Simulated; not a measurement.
# Ti2Te2Co2, PBE: a self-consistent calculation at fixed positions

Program: an electronic-structure code (development build), plane waves with its own PAW datasets. The cell is a known structure type with other elements put in, at an estimated volume. It was generated, and needn't be a real material.

## Input

Lengths are in Å, energies in eV and positions fractional. Keys for the starting density, mixing and convergence are left out.

```yaml
crystal:
  lattice:
    - [5.291509, 0.0, 0.0]
    - [0.0, 5.098548, 0.0]
    - [0.0, 0.0, 8.924679]
  atoms:
    - { symbol: Ti, position: [0.0, 0.0, 0.5498] }
    - { symbol: Ti, position: [0.5, 0.5, 0.4502] }
    - { symbol: Te, position: [0.0, 0.0, 0.0127] }
    - { symbol: Te, position: [0.5, 0.5, 0.9873] }
    - { symbol: Co, position: [0.0, 0.5, 0.2725] }
    - { symbol: Co, position: [0.5, 0.0, 0.7275] }
kpoints:
  mp_grid: { grid: [4, 4, 2], shift: [0.0, 0.5, 0.0] }
magnetization:
  spin_polarized: false
scf:
  occupations: { method: fermi_dirac }
  lower_state_search: "off"
hamiltonian:
  pseudopotentials: { kind: paw }
  xc: pbe
basis:
  ecutwfc: 420
```

## Result

- Free energy: -29200.0350 eV per cell, -4866.6725 eV per atom (its zero depends on the PAW datasets)
- Energy extrapolated to zero smearing: -29199.8142 eV per cell
- Valence electrons: 90
- k-points at the start of the run: 12
- Spin: not polarised

Electrons near each atom are the smooth valence density's integral over a sphere (radii in Å: Ti 1.40, Te 1.40, Co 1.39). The spheres may overlap, only waves up to 11 Å⁻¹ are summed, and the values aren't ionic charges.

| Atom | Electrons |
|---|---|
| Ti 1 | 10.23 |
| Ti 2 | 10.23 |
| Te 3 | 13.78 |
| Te 4 | 13.78 |
| Co 5 | 15.84 |
| Co 6 | 15.84 |

Long-wave Fourier components of the smooth valence density, as its integral over the cell times exp(-iG·r), in electrons:

| h k l | d, Å | Re | Im |
|---|---|---|---|
| 0 0 1 | 8.925 | 3.94 | 0.00 |
| 1 0 1 | 4.552 | 0.00 | -25.4 |
| 1 0 -1 | 4.552 | 0.00 | 25.4 |
| 0 0 2 | 4.462 | 10.8 | 0.00 |
| 0 1 1 | 4.427 | 0.00 | 32.5 |
| 0 1 -1 | 4.427 | 0.00 | -32.5 |
| 1 1 0 | 3.671 | 10.7 | 0.00 |
| 1 -1 0 | 3.671 | 10.7 | 0.00 |
| 1 0 2 | 3.411 | 0.00 | -4.66 |
| 1 0 -2 | 3.411 | 0.00 | 4.66 |
| 1 1 1 | 3.395 | 9.57 | 0.00 |
| 1 1 -1 | 3.395 | 9.57 | 0.00 |
| 1 -1 1 | 3.395 | 9.57 | 0.00 |
| 1 -1 -1 | 3.395 | 9.57 | 0.00 |

This state isn't known to be the ground state.
